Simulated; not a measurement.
# K4HgP2, a composed functional: a self-consistent calculation at fixed positions

Program: an electronic-structure code (development build), plane waves with its own PAW datasets. The cell matches entry 7222949 of the Crystallography Open Database, at 1.003 times its volume per atom.

## Input

Lengths are in Å, energies in eV and positions fractional. Keys for the starting density, mixing and convergence are left out.

```yaml
crystal:
  lattice:
    - [2.83828, 4.916045, 0.0]
    - [-2.83828, 4.916045, 0.0]
    - [0.0, -3.27736, 9.001147]
  atoms:
    - { symbol: K, position: [0.3891, 0.3891, 0.1673] }
    - { symbol: K, position: [0.6109, 0.6109, 0.8327] }
    - { symbol: Hg, position: [0.0, 0.0, 0.0] }
    - { symbol: P, position: [0.0883, 0.0883, 0.2649] }
    - { symbol: P, position: [0.9117, 0.9117, 0.7351] }
    - { symbol: K, position: [0.208, 0.208, 0.624] }
    - { symbol: K, position: [0.792, 0.792, 0.376] }
kpoints:
  mp_grid: { grid: [4, 4, 2], shift: [0.5, 0.5, 0.5] }
magnetization:
  spin_polarized: false
scf:
  occupations: { method: fermi_dirac }
  lower_state_search: "off"
hamiltonian:
  pseudopotentials: { kind: paw }
  xc: { exchange: r2scan, correlation: pbe }
basis:
  ecutwfc: 500
```

## Result

- Free energy: -21518.1286 eV per cell, -3074.0184 eV per atom (its zero depends on the PAW datasets)
- Energy extrapolated to zero smearing: -21518.1286 eV per cell
- Valence electrons: 66
- k-points at the start of the run: 10
- Spin: not polarised

Electrons near each atom are the smooth valence density's integral over a sphere (radii in Å: K 1.40, Hg 1.40, P 1.39). The spheres may overlap, only waves up to 11 Å⁻¹ are summed, and the values aren't ionic charges.

| Atom | Electrons |
|---|---|
| K 1 | 7.84 |
| K 2 | 7.84 |
| Hg 3 | 18.76 |
| P 4 | 4.45 |
| P 5 | 4.45 |
| K 6 | 7.84 |
| K 7 | 7.84 |

Long-wave Fourier components of the smooth valence density, as its integral over the cell times exp(-iG·r), in electrons:

| h k l | d, Å | Re | Im |
|---|---|---|---|
| 0 0 1 | 9.001 | 14.4 | 0.00 |
| 0 1 0 | 4.837 | 15.8 | 0.00 |
| 1 1 -1 | 4.837 | 15.8 | 0.00 |
| 1 0 0 | 4.837 | 15.8 | 0.00 |
| 0 1 -1 | 4.619 | 10.1 | 0.00 |
| 1 1 0 | 4.619 | 10.1 | 0.00 |
| 1 0 -1 | 4.619 | 10.1 | 0.00 |
| 0 0 2 | 4.501 | 2.28 | 0.00 |
| 0 1 1 | 3.974 | 5.88 | 0.00 |
| 1 0 1 | 3.974 | 5.88 | 0.00 |
| 1 1 -2 | 3.974 | 5.88 | 0.00 |
| 0 1 -2 | 3.635 | 31.8 | 0.00 |
| 1 0 -2 | 3.635 | 31.8 | 0.00 |
| 1 1 1 | 3.635 | 31.8 | 0.00 |

This state isn't known to be the ground state.
